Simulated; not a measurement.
# Cu2Te6Ba2Y2, a composed functional: a self-consistent calculation at fixed positions

Program: an electronic-structure code (development build), plane waves with its own PAW datasets. The cell is a crystal's, with a point defect. It was generated, and needn't be a real material.

## Input

Lengths are in Å, energies in eV and positions fractional. Keys for the starting density, mixing and convergence are left out.

```yaml
crystal:
  lattice:
    - [4.382389, 0.054338, -0.027097]
    - [2.100409, -7.161372, -0.092674]
    - [0.069495, -0.121459, -10.910733]
  atoms:
    - { symbol: Cu, position: [0.453011, 0.067339, 0.75153] }
    - { symbol: Te, position: [0.524913, 0.92576, 0.248246] }
    - { symbol: Ba, position: [0.746522, 0.504836, 0.76955] }
    - { symbol: Ba, position: [0.258757, 0.494793, 0.259653] }
    - { symbol: Te, position: [0.377018, 0.278337, 0.938824] }
    - { symbol: Te, position: [0.634977, 0.718596, 0.437764] }
    - { symbol: Te, position: [0.662628, 0.731334, 0.041984] }
    - { symbol: Te, position: [0.371754, 0.272201, 0.563156] }
    - { symbol: "Y", position: [0.974038, 0.990391, 0.010999] }
    - { symbol: "Y", position: [0.035167, 0.994251, 0.506839] }
    - { symbol: Cu, position: [0.06147, 0.864878, 0.744606] }
    - { symbol: Te, position: [0.903585, 0.142253, 0.247844] }
kpoints:
  mp_grid: { grid: [4, 3, 2], shift: [0.0, 0.0, 0.5] }
magnetization:
  spin_polarized: false
scf:
  occupations: { method: fermi_dirac }
  lower_state_search: "off"
hamiltonian:
  pseudopotentials: { kind: paw }
  xc: { exchange: r2scan, correlation: pbe }
basis:
  ecutwfc: 500
```

## Result

- Free energy: -74880.5076 eV per cell, -6240.0423 eV per atom (its zero depends on the PAW datasets)
- Energy extrapolated to zero smearing: -74880.4016 eV per cell
- Valence electrons: 176
- k-points at the start of the run: 12
- Spin: not polarised

Electrons near each atom are the smooth valence density's integral over a sphere (radii in Å: Cu 1.40, Te 1.40, Ba 1.40, Y 1.40). The spheres may overlap, only waves up to 11 Å⁻¹ are summed, and the values aren't ionic charges.

| Atom | Electrons |
|---|---|
| Cu 1 | 18.48 |
| Te 2 | 14.47 |
| Ba 3 | 7.37 |
| Ba 4 | 7.40 |
| Te 5 | 14.30 |
| Te 6 | 14.36 |
| Te 7 | 14.38 |
| Te 8 | 14.28 |
| Y 9 | 8.97 |
| Y 10 | 8.85 |
| Cu 11 | 18.37 |
| Te 12 | 14.48 |

Long-wave Fourier components of the smooth valence density, as its integral over the cell times exp(-iG·r), in electrons:

| h k l | d, Å | Re | Im |
|---|---|---|---|
| 0 0 1 | 10.908 | 1.19 | 8.23 |
| 0 1 0 | 7.186 | 43.8 | 2.15 |
| 0 1 1 | 6.063 | 8.00 | 7.02 |
| 0 1 -1 | 5.940 | -7.98 | -6.20 |
| 0 0 2 | 5.454 | -18.1 | 1.55 |
| 0 1 2 | 4.392 | -26.2 | -5.00 |
| 0 1 -2 | 4.298 | -23.0 | 6.75 |
| 1 0 0 | 4.221 | -19.9 | -0.56 |
| 1 1 0 | 4.162 | -18.1 | 5.14 |
| 1 0 1 | 3.944 | 21.6 | 5.13 |
| 1 0 -1 | 3.928 | -20.8 | 6.07 |
| 1 1 1 | 3.913 | -20.6 | 1.30 |
| 1 1 -1 | 3.864 | 15.7 | 5.87 |
| 0 0 3 | 3.636 | 3.37 | -7.50 |

This state isn't known to be the ground state.
